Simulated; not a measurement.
# Na2Au2O4, PBE: a self-consistent calculation at fixed positions

Program: an electronic-structure code (development build), plane waves with its own PAW datasets. The cell matches entry 8101055 of the Crystallography Open Database, at 1.047 times its volume per atom.

## Input

Lengths are in Å, energies in eV and positions fractional. Keys for the starting density, mixing and convergence are left out.

```yaml
crystal:
  lattice:
    - [3.955911, 0.0, 0.0]
    - [1.977956, -5.774538, 0.0]
    - [0.0, 0.0, -5.773014]
  atoms:
    - { symbol: Na, position: [0.312, 0.376, 0.75] }
    - { symbol: Na, position: [0.688, 0.624, 0.25] }
    - { symbol: Au, position: [0.984, 0.032, 0.75] }
    - { symbol: Au, position: [0.016, 0.968, 0.25] }
    - { symbol: O, position: [0.118, 0.764, 0.0] }
    - { symbol: O, position: [0.882, 0.236, 0.5] }
    - { symbol: O, position: [0.882, 0.236, 0.0] }
    - { symbol: O, position: [0.118, 0.764, 0.5] }
kpoints:
  mp_grid: { grid: [5, 3, 3], shift: [0.5, 0.0, 0.5] }
magnetization:
  spin_polarized: false
scf:
  occupations: { method: fermi_dirac }
  lower_state_search: "off"
hamiltonian:
  pseudopotentials: { kind: paw }
  xc: pbe
basis:
  ecutwfc: 420
```

## Result

- Free energy: -31535.5669 eV per cell, -3941.9459 eV per atom (its zero depends on the PAW datasets)
- Energy extrapolated to zero smearing: -31535.5667 eV per cell
- Valence electrons: 80
- k-points at the start of the run: 16
- Spin: not polarised

Electrons near each atom are the smooth valence density's integral over a sphere (radii in Å: Na 1.40, Au 1.40, O 0.95). The spheres may overlap, only waves up to 11 Å⁻¹ are summed, and the values aren't ionic charges.

| Atom | Electrons |
|---|---|
| Na 1 | 8.27 |
| Na 2 | 8.27 |
| Au 3 | 18.52 |
| Au 4 | 18.52 |
| O 5 | 5.68 |
| O 6 | 5.68 |
| O 7 | 5.68 |
| O 8 | 5.68 |

Long-wave Fourier components of the smooth valence density, as its integral over the cell times exp(-iG·r), in electrons:

| h k l | d, Å | Re | Im |
|---|---|---|---|
| 0 1 0 | 5.774 | 22.5 | 0.00 |
| 0 1 1 | 4.083 | 16.1 | 0.00 |
| 0 1 -1 | 4.083 | -16.1 | 0.00 |
| 1 0 0 | 3.743 | 36.1 | 0.00 |
| 1 1 0 | 3.743 | 36.1 | 0.00 |
| 1 0 1 | 3.140 | 10.1 | 0.00 |
| 1 0 -1 | 3.140 | -10.1 | 0.00 |
| 1 1 1 | 3.140 | -10.1 | 0.00 |
| 1 1 -1 | 3.140 | 10.1 | 0.00 |
| 0 2 0 | 2.887 | 3.52 | 0.00 |
| 0 0 2 | 2.886 | -18.0 | 0.00 |
| 1 2 0 | 2.759 | 21.9 | 0.00 |
| 1 -1 0 | 2.759 | 21.9 | 0.00 |
| 0 2 1 | 2.582 | -4.54 | 0.00 |

This state isn't known to be the ground state.
